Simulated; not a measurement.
# Te10Li4O2, r2SCAN: a self-consistent calculation at fixed positions

Program: an electronic-structure code (development build), plane waves with its own PAW datasets. The cell is a known structure type with other elements put in, at an estimated volume. It was generated, and needn't be a real material.

## Input

Lengths are in Å, energies in eV and positions fractional. Keys for the starting density, mixing and convergence are left out.

```yaml
crystal:
  lattice:
    - [0.0, 6.526073, 0.0]
    - [6.605209, -3.263036, 0.0]
    - [3.690172, 0.0, -9.046999]
  atoms:
    - { symbol: Te, position: [0.2098, 0.0, 0.75] }
    - { symbol: Te, position: [0.7902, 0.0, 0.25] }
    - { symbol: Te, position: [0.0256, 0.3544, 0.8544] }
    - { symbol: Te, position: [0.6712, 0.6456, 0.6456] }
    - { symbol: Te, position: [0.9744, 0.6456, 0.1456] }
    - { symbol: Te, position: [0.3288, 0.3544, 0.3544] }
    - { symbol: Li, position: [0.6477, 0.277, 0.7507] }
    - { symbol: Li, position: [0.3707, 0.723, 0.7493] }
    - { symbol: Li, position: [0.3523, 0.723, 0.2493] }
    - { symbol: Li, position: [0.6293, 0.277, 0.2507] }
    - { symbol: O, position: [0.0, 0.0, 0.0] }
    - { symbol: O, position: [0.0, 0.0, 0.5] }
    - { symbol: Te, position: [0.3941, 0.1732, 0.0442] }
    - { symbol: Te, position: [0.2209, 0.8268, 0.4558] }
    - { symbol: Te, position: [0.6059, 0.8268, 0.9558] }
    - { symbol: Te, position: [0.7791, 0.1732, 0.5442] }
kpoints:
  mp_grid: { grid: [3, 3, 2], shift: [0.0, 0.5, 0.0] }
magnetization:
  spin_polarized: false
scf:
  occupations: { method: fermi_dirac, width: 0.0243 }
  lower_state_search: "off"
hamiltonian:
  pseudopotentials: { kind: paw }
  xc: r2scan
basis:
  ecutwfc: 500
```

## Result

- Free energy: -71898.0108 eV per cell, -4493.6257 eV per atom (its zero depends on the PAW datasets)
- Energy extrapolated to zero smearing: -71897.9976 eV per cell
- Valence electrons: 184
- k-points at the start of the run: 8
- Spin: not polarised

Electrons near each atom are the smooth valence density's integral over a sphere (radii in Å: Te 1.40, Li 1.40, O 0.95). The spheres may overlap, only waves up to 11 Å⁻¹ are summed, and the values aren't ionic charges.

| Atom | Electrons |
|---|---|
| Te 1 | 13.89 |
| Te 2 | 13.89 |
| Te 3 | 13.97 |
| Te 4 | 13.97 |
| Te 5 | 13.97 |
| Te 6 | 13.97 |
| Li 7 | 3.04 |
| Li 8 | 3.04 |
| Li 9 | 3.04 |
| Li 10 | 3.04 |
| O 11 | 5.46 |
| O 12 | 5.46 |
| Te 13 | 13.90 |
| Te 14 | 13.90 |
| Te 15 | 13.90 |
| Te 16 | 13.90 |

Long-wave Fourier components of the smooth valence density, as its integral over the cell times exp(-iG·r), in electrons:

| h k l | d, Å | Re | Im |
|---|---|---|---|
| 0 1 0 | 6.116 | 28.7 | 0.00 |
| 1 0 0 | 5.758 | 8.79 | 0.00 |
| 1 -1 0 | 5.758 | 8.79 | 0.00 |
| 1 0 1 | 5.303 | -2.44 | 0.00 |
| 1 -1 -1 | 5.303 | 2.44 | 0.00 |
| 0 1 2 | 4.550 | 29.2 | 0.00 |
| 0 0 2 | 4.524 | 5.71 | 0.00 |
| 1 0 -1 | 4.508 | 0.50 | 0.00 |
| 1 -1 1 | 4.508 | -0.50 | 0.00 |
| 1 0 2 | 3.911 | 22.1 | 0.00 |
| 1 -1 -2 | 3.911 | 22.1 | 0.00 |
| 1 1 1 | 3.643 | 6.42 | 0.00 |
| 1 -2 -1 | 3.643 | -6.42 | 0.00 |
| 1 1 0 | 3.458 | -1.51 | 0.00 |

This state isn't known to be the ground state.
